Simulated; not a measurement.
# Cs2Cl6Au2, r2SCAN: a self-consistent calculation at fixed positions

Program: an electronic-structure code (development build), plane waves with its own PAW datasets. The cell is strained, with displaced atoms. It was generated, and needn't be a real material.

## Input

Lengths are in Å, energies in eV and positions fractional. Keys for the starting density, mixing and convergence are left out.

```yaml
crystal:
  lattice:
    - [4.69959, 0.007669, -4.724393]
    - [-0.007712, 4.721339, -0.015381]
    - [4.662895, -0.023094, 4.687698]
  atoms:
    - { symbol: Cs, position: [0.002228, 0.485632, 0.519422] }
    - { symbol: Cs, position: [0.507335, 0.488747, 0.959089] }
    - { symbol: Cl, position: [0.260839, 0.004981, 0.247064] }
    - { symbol: Cl, position: [0.72104, 0.007545, 0.751002] }
    - { symbol: Cl, position: [0.982029, 0.484172, 0.009852] }
    - { symbol: Cl, position: [0.508976, 0.457415, 0.511549] }
    - { symbol: Cl, position: [0.242863, 0.979597, 0.730654] }
    - { symbol: Cl, position: [0.750557, 0.017588, 0.243113] }
    - { symbol: Au, position: [0.01085, 0.026068, 0.011295] }
    - { symbol: Au, position: [0.51315, 0.022917, 0.517595] }
kpoints:
  mp_grid: { grid: [3, 4, 3], shift: [0.0, 0.0, 0.5] }
magnetization:
  spin_polarized: false
scf:
  occupations: { method: fermi_dirac }
  lower_state_search: "off"
hamiltonian:
  pseudopotentials: { kind: paw }
  xc: r2scan
basis:
  ecutwfc: 500
```

## Result

- Free energy: -44205.5989 eV per cell, -4420.5599 eV per atom (its zero depends on the PAW datasets)
- Energy extrapolated to zero smearing: -44205.5620 eV per cell
- Valence electrons: 98
- k-points at the start of the run: 19
- Spin: not polarised

Electrons near each atom are the smooth valence density's integral over a sphere (radii in Å: Cs 1.40, Cl 1.28, Au 1.40). The spheres may overlap, only waves up to 11 Å⁻¹ are summed, and the values aren't ionic charges.

| Atom | Electrons |
|---|---|
| Cs 1 | 6.75 |
| Cs 2 | 6.78 |
| Cl 3 | 6.44 |
| Cl 4 | 6.67 |
| Cl 5 | 6.51 |
| Cl 6 | 6.69 |
| Cl 7 | 6.47 |
| Cl 8 | 6.43 |
| Au 9 | 18.27 |
| Au 10 | 18.66 |

Long-wave Fourier components of the smooth valence density, as the integral over the cell of the density times exp(-iG·r), in electrons:

| h k l | d, Å | Re | Im |
|---|---|---|---|
| 1 0 0 | 6.664 | -1.22 | 1.41 |
| 0 0 1 | 6.612 | -0.40 | 3.27 |
| 0 1 0 | 4.721 | 29.9 | -7.83 |
| 1 0 -1 | 4.706 | 30.1 | 3.71 |
| 1 0 1 | 4.681 | 29.7 | -5.43 |
| 1 1 0 | 3.857 | 0.31 | -0.32 |
| 0 1 -1 | 3.855 | 0.54 | 1.69 |
| 1 -1 0 | 3.848 | -2.32 | -1.25 |
| 0 1 1 | 3.830 | -1.00 | -0.73 |
| 1 1 -1 | 3.344 | 24.4 | -5.34 |
| 2 0 0 | 3.332 | 24.3 | -5.02 |
| 1 -1 1 | 3.330 | 24.7 | 1.06 |
| 1 -1 -1 | 3.322 | 23.9 | 4.98 |
| 1 1 1 | 3.319 | 22.9 | -7.59 |

This state isn't known to be the ground state.
